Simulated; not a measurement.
# O4Cl2Cd2Sb2, r2SCAN: a self-consistent calculation at fixed positions

Program: an electronic-structure code (development build), plane waves with its own PAW datasets. The cell is a known structure type with other elements put in, then strained and with its atoms displaced. It was generated, and needn't be a real material.

## Input

Lengths are in Å, energies in eV and positions fractional. Keys for the starting density, mixing and convergence are left out.

```yaml
crystal:
  lattice:
    - [7.348023, 0.075794, 0.010597]
    - [0.041351, 4.072003, 0.085312]
    - [-1.164498, 0.110256, 5.637786]
  atoms:
    - { symbol: O, position: [0.866317, 0.232536, 0.52184], spin: 0.1 }
    - { symbol: O, position: [0.137091, 0.738596, 0.505909], spin: 0.1 }
    - { symbol: O, position: [0.401768, 0.268509, 0.543893], spin: 0.1 }
    - { symbol: O, position: [0.606487, 0.777897, 0.436345], spin: 0.1 }
    - { symbol: Cl, position: [0.826939, 0.746802, 0.049477], spin: 0.1 }
    - { symbol: Cl, position: [0.18433, 0.252749, 0.977644], spin: 0.1 }
    - { symbol: Cd, position: [0.919721, 0.724741, 0.664643], spin: 0.1 }
    - { symbol: Cd, position: [0.108942, 0.246704, 0.349356], spin: 0.1 }
    - { symbol: Sb, position: [0.593713, 0.283022, 0.319652], spin: 0.1 }
    - { symbol: Sb, position: [0.415757, 0.75636, 0.694641], spin: 0.1 }
kpoints:
  mp_grid: { grid: [3, 5, 3], shift: [0.5, 0.0, 0.5] }
magnetization:
  spin_polarized: true
scf:
  occupations: { method: fermi_dirac, width: 0.0209 }
hamiltonian:
  pseudopotentials: { kind: paw }
  xc: r2scan
basis:
  ecutwfc: 500
total_charge: -1.0
```

## Result

- Free energy: -33966.3521 eV per cell, -3396.6352 eV per atom (its zero depends on the PAW datasets)
- Energy extrapolated to zero smearing: -33966.3499 eV per cell
- Valence electrons: 109
- k-points at the start of the run: 23
- Spin: collinear
- Total spin moment of the cell: about 0.7 μB

Electrons near each atom are the smooth valence density's integral over a sphere (radii in Å: O 0.95, Cl 1.28, Cd 1.40, Sb 1.40). The spheres may overlap, only waves up to 11 Å⁻¹ are summed, and the values aren't ionic charges. The spin moments are the program's own, from other spheres that don't overlap.

| Atom | Electrons | Spin moment, μB |
|---|---|---|
| O 1 | 5.74 | 0.02 |
| O 2 | 5.79 | 0.03 |
| O 3 | 5.78 | 0.03 |
| O 4 | 5.76 | 0.05 |
| Cl 5 | 6.31 | 0.01 |
| Cl 6 | 6.36 | 0.02 |
| Cd 7 | 19.02 | 0.00 |
| Cd 8 | 18.96 | 0.00 |
| Sb 9 | 13.21 | 0.02 |
| Sb 10 | 13.11 | 0.07 |

Long-wave Fourier components of the smooth valence density, as its integral over the cell times exp(-iG·r), in electrons:

| h k l | d, Å | Re | Im |
|---|---|---|---|
| 1 0 0 | 7.196 | 11.6 | -2.07 |
| 0 0 1 | 5.636 | -38.9 | 0.63 |
| 1 0 -1 | 4.947 | -1.90 | -0.99 |
| 0 1 0 | 4.069 | -3.65 | 0.05 |
| 1 0 1 | 4.058 | -2.93 | 2.93 |
| 2 0 0 | 3.598 | 15.9 | -2.20 |
| 1 1 0 | 3.586 | -12.9 | 0.07 |
| 1 -1 0 | 3.499 | 11.6 | -2.33 |
| 0 1 1 | 3.368 | -35.0 | 1.39 |
| 2 0 -1 | 3.355 | 25.1 | -2.50 |
| 0 1 -1 | 3.234 | 36.3 | 2.24 |
| 1 -1 -1 | 3.170 | -2.39 | 6.08 |
| 1 1 -1 | 3.115 | 3.04 | -0.28 |
| 1 1 1 | 2.943 | -8.73 | -0.99 |

This state isn't known to be the ground state.
